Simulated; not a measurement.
# Al2Zn2Sb2F2, a composed functional: a self-consistent calculation at fixed positions

Program: an electronic-structure code (development build), plane waves with its own PAW datasets. The cell is disordered. It was generated, and needn't be a real material.

## Input

Lengths are in Å, energies in eV and positions fractional. Keys for the starting density, mixing and convergence are left out.

```yaml
crystal:
  lattice:
    - [5.431057, 0.142516, 0.142873]
    - [-0.397662, 6.138717, -0.250952]
    - [-1.196051, 0.294199, 4.421887]
  atoms:
    - { symbol: Al, position: [0.675184, 0.745503, 0.922501] }
    - { symbol: Al, position: [0.207684, 0.660101, 0.043755] }
    - { symbol: Zn, position: [0.618284, 0.49379, 0.429657] }
    - { symbol: Zn, position: [0.116625, 0.394676, 0.578898] }
    - { symbol: Sb, position: [0.058804, 0.067968, 0.160457] }
    - { symbol: Sb, position: [0.524646, 0.181648, 0.955873] }
    - { symbol: F, position: [0.879646, 0.430123, 0.095179] }
    - { symbol: F, position: [0.172714, 0.768515, 0.533053] }
kpoints:
  mp_grid: { grid: [4, 3, 4], shift: [0.0, 0.5, 0.0] }
magnetization:
  spin_polarized: false
scf:
  occupations: { method: fermi_dirac }
  lower_state_search: "off"
hamiltonian:
  pseudopotentials: { kind: paw }
  xc: { exchange: r2scan, correlation: pbe }
basis:
  ecutwfc: 500
```

## Result

- Free energy: -22344.1565 eV per cell, -2793.0196 eV per atom (its zero depends on the PAW datasets)
- Energy extrapolated to zero smearing: -22344.1126 eV per cell
- Valence electrons: 74
- k-points at the start of the run: 26
- Spin: not polarised

Electrons near each atom are the smooth valence density's integral over a sphere (radii in Å: Al 1.40, Zn 1.40, Sb 1.40, F 0.96). The spheres may overlap, only waves up to 11 Å⁻¹ are summed, and the values aren't ionic charges.

| Atom | Electrons |
|---|---|
| Al 1 | 1.86 |
| Al 2 | 1.88 |
| Zn 3 | 11.14 |
| Zn 4 | 11.14 |
| Sb 5 | 13.06 |
| Sb 6 | 13.06 |
| F 7 | 6.77 |
| F 8 | 6.70 |

Long-wave Fourier components of the smooth valence density, as its integral over the cell times exp(-iG·r), in electrons:

| h k l | d, Å | Re | Im |
|---|---|---|---|
| 0 1 0 | 6.149 | -8.48 | -16.7 |
| 1 0 0 | 5.282 | 6.65 | -3.88 |
| 0 0 1 | 4.461 | 0.71 | -7.89 |
| 1 -1 0 | 4.069 | -0.70 | -10.3 |
| 1 1 0 | 3.947 | 5.61 | -6.01 |
| 1 0 -1 | 3.881 | -8.82 | 14.6 |
| 0 1 1 | 3.669 | 17.0 | -15.2 |
| 0 1 -1 | 3.555 | 19.4 | -9.10 |
| 1 -1 -1 | 3.361 | 0.33 | 3.28 |
| 1 1 -1 | 3.208 | 9.68 | 14.9 |
| 1 0 1 | 3.075 | 1.56 | 1.60 |
| 0 2 0 | 3.074 | 7.96 | 0.29 |
| 1 1 1 | 2.755 | -16.5 | -7.06 |
| 1 -1 1 | 2.744 | -7.92 | -15.6 |

This state isn't known to be the ground state.
